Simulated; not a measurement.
# HgN2K4, a composed functional: a self-consistent calculation at fixed positions

Program: an electronic-structure code (development build), plane waves with its own PAW datasets. The cell is a known structure type with other elements put in, then strained and with its atoms displaced. It was generated, and needn't be a real material.

## Input

Lengths are in Å, energies in eV and positions fractional. Keys for the starting density, mixing and convergence are left out.

```yaml
crystal:
  lattice:
    - [2.832575, 4.836088, 0.006265]
    - [-2.74723, 4.786814, 0.035804]
    - [-2.822998, 1.618086, 8.851607]
  atoms:
    - { symbol: Hg, position: [0.000435, 0.024691, 0.010626] }
    - { symbol: "N", position: [0.065621, 0.833394, 0.264311] }
    - { symbol: "N", position: [0.883885, 0.168705, 0.722817] }
    - { symbol: K, position: [0.42594, 0.189239, 0.148375] }
    - { symbol: K, position: [0.70207, 0.708716, 0.842824] }
    - { symbol: K, position: [0.192717, 0.556216, 0.625625] }
    - { symbol: K, position: [0.76017, 0.431197, 0.3668] }
kpoints:
  mp_grid: { grid: [4, 4, 2], shift: [0.5, 0.0, 0.5] }
magnetization:
  spin_polarized: false
scf:
  occupations: { method: fermi_dirac }
  lower_state_search: "off"
hamiltonian:
  pseudopotentials: { kind: paw }
  xc: { exchange: b88, correlation: lyp }
basis:
  ecutwfc: 420
```

## Result

- Free energy: -20782.9363 eV per cell, -2968.9909 eV per atom (its zero depends on the PAW datasets)
- Energy extrapolated to zero smearing: -20782.9203 eV per cell
- Valence electrons: 66
- k-points at the start of the run: 16
- Spin: not polarised

Electrons near each atom are the smooth valence density's integral over a sphere (radii in Å: Hg 1.40, N 1.02, K 1.40). The spheres may overlap, only waves up to 11 Å⁻¹ are summed, and the values aren't ionic charges.

| Atom | Electrons |
|---|---|
| Hg 1 | 18.57 |
| N 2 | 4.42 |
| N 3 | 4.35 |
| K 4 | 7.83 |
| K 5 | 7.84 |
| K 6 | 7.81 |
| K 7 | 7.81 |

Long-wave Fourier components of the smooth valence density, as its integral over the cell times exp(-iG·r), in electrons:

| h k l | d, Å | Re | Im |
|---|---|---|---|
| 0 0 1 | 8.829 | 15.6 | -1.26 |
| 1 0 0 | 4.780 | 18.9 | 5.04 |
| 1 1 0 | 4.726 | 15.8 | -0.06 |
| 0 1 1 | 4.724 | 18.2 | -6.66 |
| 1 0 -1 | 4.573 | 11.7 | -1.31 |
| 1 1 1 | 4.535 | 8.23 | -5.32 |
| 0 1 0 | 4.484 | 8.78 | -2.76 |
| 0 0 2 | 4.415 | 1.65 | -3.07 |
| 1 0 1 | 3.911 | 5.00 | 3.56 |
| 0 1 2 | 3.906 | 2.73 | -8.52 |
| 1 1 -1 | 3.876 | 5.55 | 0.53 |
| 1 0 -2 | 3.591 | 27.5 | -2.43 |
| 1 1 2 | 3.577 | 26.7 | -3.48 |
| 0 1 -1 | 3.529 | 26.6 | 2.01 |

This state isn't known to be the ground state.
